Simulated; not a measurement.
# In2Sb4Pt8Cl2, a composed functional: a self-consistent calculation at fixed positions

Program: an electronic-structure code (development build), plane waves with its own PAW datasets. The cell is a known structure type with other elements put in, then strained and with its atoms displaced. It was generated, and needn't be a real material.

## Input

Lengths are in Å, energies in eV and positions fractional. Keys for the starting density, mixing and convergence are left out.

```yaml
crystal:
  lattice:
    - [0.095731, 3.665157, -0.003398]
    - [9.425926, -1.585585, 0.012792]
    - [-4.340173, 1.727438, -9.71615]
  atoms:
    - { symbol: In, position: [0.157575, 0.882452, 0.56007] }
    - { symbol: In, position: [0.852084, 0.114652, 0.4377] }
    - { symbol: Sb, position: [0.453654, 0.687012, 0.778039] }
    - { symbol: Sb, position: [0.553461, 0.317987, 0.224931] }
    - { symbol: Sb, position: [0.800451, 0.689387, 0.0921] }
    - { symbol: Sb, position: [0.209161, 0.307925, 0.908358] }
    - { symbol: Pt, position: [0.186994, 0.498694, 0.134128] }
    - { symbol: Pt, position: [0.820271, 0.504841, 0.868234] }
    - { symbol: Pt, position: [0.408095, 0.827585, 0.021773] }
    - { symbol: Pt, position: [0.5939, 0.178519, 0.983155] }
    - { symbol: Pt, position: [0.032796, 0.859387, 0.781183] }
    - { symbol: Pt, position: [0.958952, 0.140262, 0.214991] }
    - { symbol: Cl, position: [0.607951, 0.681434, 0.471636] }
    - { symbol: Cl, position: [0.394801, 0.320661, 0.528989] }
    - { symbol: Pt, position: [0.296109, 0.928674, 0.348227] }
    - { symbol: Pt, position: [0.706927, 0.075333, 0.650323] }
kpoints:
  mp_grid: { grid: [5, 2, 2], shift: [0.0, 0.5, 0.5] }
magnetization:
  spin_polarized: false
scf:
  occupations: { method: fermi_dirac }
  lower_state_search: "off"
hamiltonian:
  pseudopotentials: { kind: paw }
  xc: { exchange: r2scan, correlation: pbe }
basis:
  ecutwfc: 500
```

## Result

- Free energy: -139661.8430 eV per cell, -8728.8652 eV per atom (its zero depends on the PAW datasets)
- Energy extrapolated to zero smearing: -139661.7692 eV per cell
- Valence electrons: 244
- k-points at the start of the run: 10
- Spin: not polarised

Electrons near each atom are the smooth valence density's integral over a sphere (radii in Å: In 1.40, Sb 1.40, Pt 1.40, Cl 1.28). The spheres may overlap, only waves up to 11 Å⁻¹ are summed, and the values aren't ionic charges.

| Atom | Electrons |
|---|---|
| In 1 | 11.97 |
| In 2 | 12.01 |
| Sb 3 | 13.48 |
| Sb 4 | 13.49 |
| Sb 5 | 13.51 |
| Sb 6 | 13.49 |
| Pt 7 | 17.18 |
| Pt 8 | 17.19 |
| Pt 9 | 17.22 |
| Pt 10 | 17.27 |
| Pt 11 | 17.23 |
| Pt 12 | 17.21 |
| Cl 13 | 6.30 |
| Cl 14 | 6.28 |
| Pt 15 | 17.19 |
| Pt 16 | 17.16 |

Long-wave Fourier components of the smooth valence density, as its integral over the cell times exp(-iG·r), in electrons:

| h k l | d, Å | Re | Im |
|---|---|---|---|
| 0 0 1 | 9.709 | 36.7 | -0.91 |
| 0 1 0 | 8.622 | 24.4 | 0.01 |
| 0 1 -1 | 8.390 | -17.1 | -0.17 |
| 0 1 1 | 5.430 | -60.6 | -0.15 |
| 0 1 -2 | 5.258 | -0.96 | -0.05 |
| 0 0 2 | 4.855 | 1.32 | -1.02 |
| 0 2 -1 | 4.729 | -15.4 | 1.08 |
| 0 2 0 | 4.311 | -13.1 | -0.10 |
| 0 2 -2 | 4.195 | 2.20 | -0.63 |
| 0 1 2 | 3.637 | 4.88 | -0.89 |
| 1 0 0 | 3.611 | -3.66 | 0.61 |
| 0 1 -3 | 3.550 | -8.90 | 0.27 |
| 1 -1 1 | 3.544 | -1.89 | 0.52 |
| 1 0 1 | 3.503 | -15.1 | 0.70 |

This state isn't known to be the ground state.
